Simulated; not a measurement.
# Si4As2, r2SCANh: a self-consistent calculation at fixed positions

Program: an electronic-structure code (development build), plane waves with its own PAW datasets. The cell is a known structure type with other elements put in, at an estimated volume. It was generated, and needn't be a real material.

## Input

Lengths are in Å, energies in eV and positions fractional. Keys for the starting density, mixing and convergence are left out.

```yaml
crystal:
  lattice:
    - [0.0, 4.169358, 0.0]
    - [4.169358, 0.0, 0.0]
    - [2.084679, 2.084679, -7.054586]
  atoms:
    - { symbol: Si, position: [0.5, 0.0, 0.0] }
    - { symbol: Si, position: [0.0, 0.5, 0.0] }
    - { symbol: Si, position: [0.325, 0.325, 0.35] }
    - { symbol: Si, position: [0.675, 0.675, 0.65] }
    - { symbol: As, position: [0.136, 0.136, 0.728] }
    - { symbol: As, position: [0.864, 0.864, 0.272] }
kpoints:
  mp_grid: { grid: [3, 3, 2], shift: [0, 0, 0] }
magnetization:
  spin_polarized: false
scf:
  occupations: { method: fermi_dirac }
hamiltonian:
  pseudopotentials: { kind: paw }
  xc: r2scanh
basis:
  ecutwfc: 500
```

## Result

The hybrid ran on the mesh above. Its free energy and density were then corrected to a 5×5×3 mesh, by adding the change that an r2SCAN run showed between the two meshes.

- Free energy: -12278.8745 eV per cell, -2046.4791 eV per atom (its zero depends on the PAW datasets)
- Valence electrons: 46
- k-points at the start of the run: 8
- Spin: not polarised

Electrons near each atom are the smooth valence density's integral over a sphere (radii in Å: Si 1.40, As 1.40). The spheres may overlap, only waves up to 11 Å⁻¹ are summed, and the values aren't ionic charges.

| Atom | Electrons |
|---|---|
| Si 1 | 2.90 |
| Si 2 | 2.90 |
| Si 3 | 2.78 |
| Si 4 | 2.78 |
| As 5 | 13.93 |
| As 6 | 13.93 |

Long-wave Fourier components of the smooth valence density, as its integral over the cell times exp(-iG·r), in electrons:

| h k l | d, Å | Re | Im |
|---|---|---|---|
| 0 0 1 | 7.055 | -1.18 | 0.00 |
| 0 1 0 | 3.998 | 13.7 | 0.00 |
| 0 1 1 | 3.998 | 13.7 | 0.00 |
| 1 0 0 | 3.998 | 13.7 | 0.00 |
| 1 0 1 | 3.998 | 13.7 | 0.00 |
| 0 0 2 | 3.527 | -19.2 | 0.00 |
| 0 1 2 | 3.120 | -15.1 | 0.00 |
| 0 1 -1 | 3.120 | -15.1 | 0.00 |
| 1 0 2 | 3.120 | -15.1 | 0.00 |
| 1 0 -1 | 3.120 | -15.1 | 0.00 |
| 1 1 1 | 2.948 | 19.8 | 0.00 |
| 1 -1 0 | 2.948 | 19.8 | 0.00 |
| 1 1 0 | 2.720 | -4.69 | 0.00 |
| 1 1 2 | 2.720 | -4.68 | 0.00 |

This state isn't known to be the ground state.
